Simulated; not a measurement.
# Cl4Br2, PBE: a self-consistent calculation at fixed positions

Program: an electronic-structure code (development build), plane waves with its own PAW datasets. The cell is a crystal's, with a point defect. It was generated, and needn't be a real material.

## Input

Lengths are in Å, energies in eV and positions fractional. Keys for the starting density, mixing and convergence are left out.

```yaml
crystal:
  lattice:
    - [-0.004592, -0.011418, 6.180882]
    - [3.901067, -3.887013, 3.094693]
    - [3.859028, 3.840382, -3.100415]
  atoms:
    - { symbol: Cl, position: [0.655735, 0.487856, 0.815978] }
    - { symbol: Br, position: [0.172873, 0.176482, 0.512434] }
    - { symbol: Cl, position: [0.335858, 0.495209, 0.176709] }
    - { symbol: Cl, position: [0.851404, 0.799403, 0.490106] }
    - { symbol: Cl, position: [0.2365, 0.011567, 0.989631] }
    - { symbol: Br, position: [0.747963, 0.989132, 0.998243] }
kpoints:
  mp_grid: { grid: [4, 3, 4], shift: [0.0, 0.0, 0.5] }
magnetization:
  spin_polarized: false
scf:
  occupations: { method: fermi_dirac }
  lower_state_search: "off"
hamiltonian:
  pseudopotentials: { kind: paw }
  xc: pbe
basis:
  ecutwfc: 420
```

## Result

- Free energy: -9879.4862 eV per cell, -1646.5810 eV per atom (its zero depends on the PAW datasets)
- Energy extrapolated to zero smearing: -9879.2182 eV per cell
- Valence electrons: 42
- k-points at the start of the run: 24
- Spin: not polarised

Electrons near each atom are the smooth valence density's integral over a sphere (radii in Å: Cl 1.28, Br 1.40). The spheres may overlap, only waves up to 11 Å⁻¹ are summed, and the values aren't ionic charges.

| Atom | Electrons |
|---|---|
| Cl 1 | 5.88 |
| Br 2 | 5.66 |
| Cl 3 | 5.88 |
| Cl 4 | 5.88 |
| Cl 5 | 5.84 |
| Br 6 | 5.59 |

Long-wave Fourier components of the smooth valence density, as its integral over the cell times exp(-iG·r), in electrons:

| h k l | d, Å | Re | Im |
|---|---|---|---|
| 0 1 0 | 5.505 | 3.47 | 0.06 |
| 0 0 1 | 5.439 | 4.63 | 0.59 |
| 1 0 -1 | 4.838 | -0.19 | -0.48 |
| 1 1 -1 | 4.833 | -0.77 | -1.21 |
| 1 1 0 | 4.831 | -0.35 | 0.35 |
| 1 0 0 | 4.815 | 0.08 | -0.64 |
| 0 1 1 | 3.880 | 2.10 | -0.76 |
| 0 1 -1 | 3.858 | 0.57 | -1.36 |
| 2 1 -1 | 3.090 | 7.03 | -0.21 |
| 1 2 0 | 3.035 | -10.6 | -1.86 |
| 1 -1 -1 | 3.034 | -9.32 | 0.57 |
| 1 2 -1 | 3.030 | 8.74 | 0.35 |
| 1 -1 0 | 3.023 | 10.3 | -1.77 |
| 1 0 -2 | 3.016 | 10.7 | -0.54 |

This state isn't known to be the ground state.
